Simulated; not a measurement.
# TlSc6Si2, PBEsol: a self-consistent calculation at fixed positions

Program: an electronic-structure code (development build), plane waves with its own PAW datasets. The cell is a crystal's, with a point defect. It was generated, and needn't be a real material.

## Input

Lengths are in Å, energies in eV and positions fractional. Keys for the starting density, mixing and convergence are left out.

```yaml
crystal:
  lattice:
    - [4.747118, -0.015423, -4.769208]
    - [-0.018767, 4.759506, -0.003344]
    - [4.739243, -0.022112, 4.761333]
  atoms:
    - { symbol: Tl, position: [0.012403, 0.998121, 0.007514] }
    - { symbol: Sc, position: [0.226435, 0.481673, 0.740732] }
    - { symbol: Sc, position: [0.725267, 0.521549, 0.234178] }
    - { symbol: Sc, position: [0.013432, 0.990615, 0.505897] }
    - { symbol: Sc, position: [0.496802, 0.005475, 0.999842] }
    - { symbol: Sc, position: [0.257269, 0.469077, 0.243347] }
    - { symbol: Sc, position: [0.759608, 0.535683, 0.777655] }
    - { symbol: Si, position: [0.009858, 0.464303, 0.499242] }
    - { symbol: Si, position: [0.478786, 0.49552, 0.014815] }
kpoints:
  mp_grid: { grid: [3, 4, 3], shift: [0.0, 0.5, 0.0] }
magnetization:
  spin_polarized: false
scf:
  occupations: { method: fermi_dirac, width: 0.0308 }
  lower_state_search: "off"
hamiltonian:
  pseudopotentials: { kind: paw }
  xc: pbesol
basis:
  ecutwfc: 420
```

## Result

- Free energy: -25203.7909 eV per cell, -2800.4212 eV per atom (its zero depends on the PAW datasets)
- Energy extrapolated to zero smearing: -25203.7732 eV per cell
- Valence electrons: 87
- k-points at the start of the run: 18
- Spin: not polarised

Electrons near each atom are the smooth valence density's integral over a sphere (radii in Å: Tl 1.40, Sc 1.40, Si 1.40). The spheres may overlap, only waves up to 11 Å⁻¹ are summed, and the values aren't ionic charges.

| Atom | Electrons |
|---|---|
| Tl 1 | 11.36 |
| Sc 2 | 9.83 |
| Sc 3 | 9.74 |
| Sc 4 | 9.74 |
| Sc 5 | 9.73 |
| Sc 6 | 9.90 |
| Sc 7 | 9.61 |
| Si 8 | 4.19 |
| Si 9 | 4.40 |

Long-wave Fourier components of the smooth valence density, as its integral over the cell times exp(-iG·r), in electrons:

| h k l | d, Å | Re | Im |
|---|---|---|---|
| 1 0 0 | 6.729 | 11.4 | -2.58 |
| 0 0 1 | 6.718 | 13.8 | -0.61 |
| 1 0 -1 | 4.765 | -12.3 | -1.51 |
| 0 1 0 | 4.759 | -11.8 | 0.07 |
| 1 0 1 | 4.743 | -12.5 | 5.65 |
| 0 1 -1 | 3.896 | 7.95 | 0.00 |
| 1 -1 0 | 3.894 | 13.7 | -1.24 |
| 1 1 0 | 3.877 | 3.55 | -0.68 |
| 0 1 1 | 3.872 | 5.39 | 0.38 |
| 1 -1 1 | 3.373 | -2.10 | -5.45 |
| 1 1 -1 | 3.370 | -2.74 | 1.45 |
| 1 -1 -1 | 3.365 | -2.03 | 0.65 |
| 2 0 0 | 3.365 | -2.15 | -4.65 |
| 0 0 2 | 3.359 | -2.10 | -2.09 |

This state isn't known to be the ground state.
